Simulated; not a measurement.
# Pt2O4H2, a composed functional: a self-consistent calculation at fixed positions

Program: an electronic-structure code (development build), plane waves with its own PAW datasets. The cell is a known structure type with other elements put in, at an estimated volume. It was generated, and needn't be a real material.

## Input

Lengths are in Å, energies in eV and positions fractional. Keys for the starting density, mixing and convergence are left out.

```yaml
crystal:
  lattice:
    - [1.492916, 2.585804, 0.0]
    - [-1.492916, 2.585804, 0.0]
    - [0.0, 0.0, 9.208494]
  atoms:
    - { symbol: Pt, position: [0.0, 0.0, 0.0] }
    - { symbol: Pt, position: [0.0, 0.0, 0.5] }
    - { symbol: O, position: [0.33333, 0.33334, 0.1077] }
    - { symbol: O, position: [0.66666, 0.66667, 0.6077] }
    - { symbol: O, position: [0.33333, 0.33334, 0.3923] }
    - { symbol: O, position: [0.66667, 0.66667, 0.8923] }
    - { symbol: H, position: [0.33333, 0.33334, 0.25] }
    - { symbol: H, position: [0.66666, 0.66667, 0.75] }
kpoints:
  mp_grid: { grid: [5, 5, 1], shift: [0, 0, 0] }
magnetization:
  spin_polarized: false
scf:
  occupations: { method: cold, width: 0.0955 }
hamiltonian:
  pseudopotentials: { kind: paw }
  xc:
    exchange: hjs_pbesol
    correlation: pbesol
    exx: { coeff: 0.179, omega: 0.272 }
basis:
  ecutwfc: 420
```

## Result

The hybrid ran on the mesh above. Its free energy and density were then corrected to a 7×7×2 mesh, by adding the change that a PBEsol run showed between the two meshes.

- Free energy: -27092.0356 eV per cell, -3386.5044 eV per atom (its zero depends on the PAW datasets)
- Valence electrons: 62
- k-points at the start of the run: 5
- Spin: not polarised

Electrons near each atom are the smooth valence density's integral over a sphere (radii in Å: Pt 1.40, O 0.95, H 0.66). The spheres may overlap, only waves up to 11 Å⁻¹ are summed, and the values aren't ionic charges.

| Atom | Electrons |
|---|---|
| Pt 1 | 17.89 |
| Pt 2 | 17.89 |
| O 3 | 5.84 |
| O 4 | 5.84 |
| O 5 | 5.84 |
| O 6 | 5.84 |
| H 7 | 0.64 |
| H 8 | 0.64 |

Long-wave Fourier components of the smooth valence density, as its integral over the cell times exp(-iG·r), in electrons:

| h k l | d, Å | Re | Im |
|---|---|---|---|
| 0 0 2 | 4.604 | 31.4 | 0.00 |
| 0 1 0 | 2.586 | 10.3 | 0.00 |
| 1 0 0 | 2.586 | 10.3 | 0.00 |
| 1 1 0 | 2.586 | 10.3 | 0.00 |
| 0 1 1 | 2.490 | -9.04 | 0.00 |
| 0 1 -1 | 2.490 | 9.04 | 0.00 |
| 1 0 1 | 2.490 | -9.04 | 0.00 |
| 1 0 -1 | 2.490 | 9.04 | 0.00 |
| 1 1 1 | 2.490 | 9.04 | 0.00 |
| 1 1 -1 | 2.490 | -9.04 | 0.00 |
| 0 0 4 | 2.302 | 3.83 | 0.00 |
| 0 1 2 | 2.255 | 14.5 | 0.00 |
| 0 1 -2 | 2.255 | 14.5 | 0.00 |
| 1 1 2 | 2.255 | 14.5 | 0.00 |

This state isn't known to be the ground state.
